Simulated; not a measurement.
# Sn2Cd2S8Li4, PBE: a self-consistent calculation at fixed positions

Program: an electronic-structure code (development build), plane waves with its own PAW datasets. The cell is strained, with displaced atoms. It was generated, and needn't be a real material.

## Input

Lengths are in Å, energies in eV and positions fractional. Keys for the starting density, mixing and convergence are left out.

```yaml
crystal:
  lattice:
    - [7.971531, -0.057326, 0.002034]
    - [-0.050214, 7.103679, -0.040127]
    - [0.001659, -0.037364, 6.680515]
  atoms:
    - { symbol: Sn, position: [0.498071, 0.169731, 0.812812] }
    - { symbol: Sn, position: [0.001558, 0.83472, 0.309748] }
    - { symbol: Cd, position: [0.494225, 0.836456, 0.300578] }
    - { symbol: Cd, position: [0.007432, 0.158309, 0.805021] }
    - { symbol: S, position: [0.506223, 0.185277, 0.178116] }
    - { symbol: S, position: [0.99734, 0.809513, 0.677351] }
    - { symbol: S, position: [0.501533, 0.84424, 0.698613] }
    - { symbol: S, position: [0.006429, 0.153648, 0.196296] }
    - { symbol: S, position: [0.263731, 0.333756, 0.679075] }
    - { symbol: S, position: [0.244032, 0.664693, 0.184094] }
    - { symbol: S, position: [0.735034, 0.337732, 0.683793] }
    - { symbol: S, position: [0.760015, 0.661078, 0.184612] }
    - { symbol: Li, position: [0.243146, 0.330182, 0.304546] }
    - { symbol: Li, position: [0.251546, 0.67206, 0.806302] }
    - { symbol: Li, position: [0.756998, 0.332244, 0.308415] }
    - { symbol: Li, position: [0.74703, 0.669371, 0.809183] }
kpoints:
  mp_grid: { grid: [3, 3, 3], shift: [0.5, 0.0, 0.0] }
magnetization:
  spin_polarized: false
scf:
  occupations: { method: fermi_dirac }
  lower_state_search: "off"
hamiltonian:
  pseudopotentials: { kind: paw }
  xc: pbe
basis:
  ecutwfc: 420
```

## Result

- Free energy: -36606.4019 eV per cell, -2287.9001 eV per atom (its zero depends on the PAW datasets)
- Energy extrapolated to zero smearing: -36606.4019 eV per cell
- Valence electrons: 128
- k-points at the start of the run: 14
- Spin: not polarised

Electrons near each atom are the smooth valence density's integral over a sphere (radii in Å: Sn 1.40, Cd 1.40, S 1.32, Li 1.40). The spheres may overlap, only waves up to 11 Å⁻¹ are summed, and the values aren't ionic charges.

| Atom | Electrons |
|---|---|
| Sn 1 | 12.36 |
| Sn 2 | 12.32 |
| Cd 3 | 18.71 |
| Cd 4 | 18.67 |
| S 5 | 5.34 |
| S 6 | 5.33 |
| S 7 | 5.34 |
| S 8 | 5.36 |
| S 9 | 5.37 |
| S 10 | 5.37 |
| S 11 | 5.35 |
| S 12 | 5.34 |
| Li 13 | 2.80 |
| Li 14 | 2.77 |
| Li 15 | 2.78 |
| Li 16 | 2.81 |

Long-wave Fourier components of the smooth valence density, as the integral over the cell of the density times exp(-iG·r), in electrons:

| h k l | d, Å | Re | Im |
|---|---|---|---|
| 1 0 0 | 7.971 | -0.32 | -1.67 |
| 0 1 0 | 7.103 | 25.7 | 0.24 |
| 0 0 1 | 6.680 | 0.60 | -0.30 |
| 1 -1 0 | 5.341 | 1.02 | 6.68 |
| 1 1 0 | 5.266 | 0.51 | -8.94 |
| 1 0 1 | 5.121 | 2.15 | 9.79 |
| 1 0 -1 | 5.119 | 2.17 | -9.83 |
| 0 1 -1 | 4.894 | -35.8 | -13.4 |
| 0 1 1 | 4.839 | 36.8 | -13.2 |
| 1 -1 1 | 4.189 | 2.80 | 7.24 |
| 1 -1 -1 | 4.154 | 1.08 | -7.02 |
| 1 1 -1 | 4.152 | 2.05 | -4.85 |
| 1 1 1 | 4.119 | 0.62 | 4.21 |
| 2 0 0 | 3.986 | 42.1 | -0.73 |

This state isn't known to be the ground state.
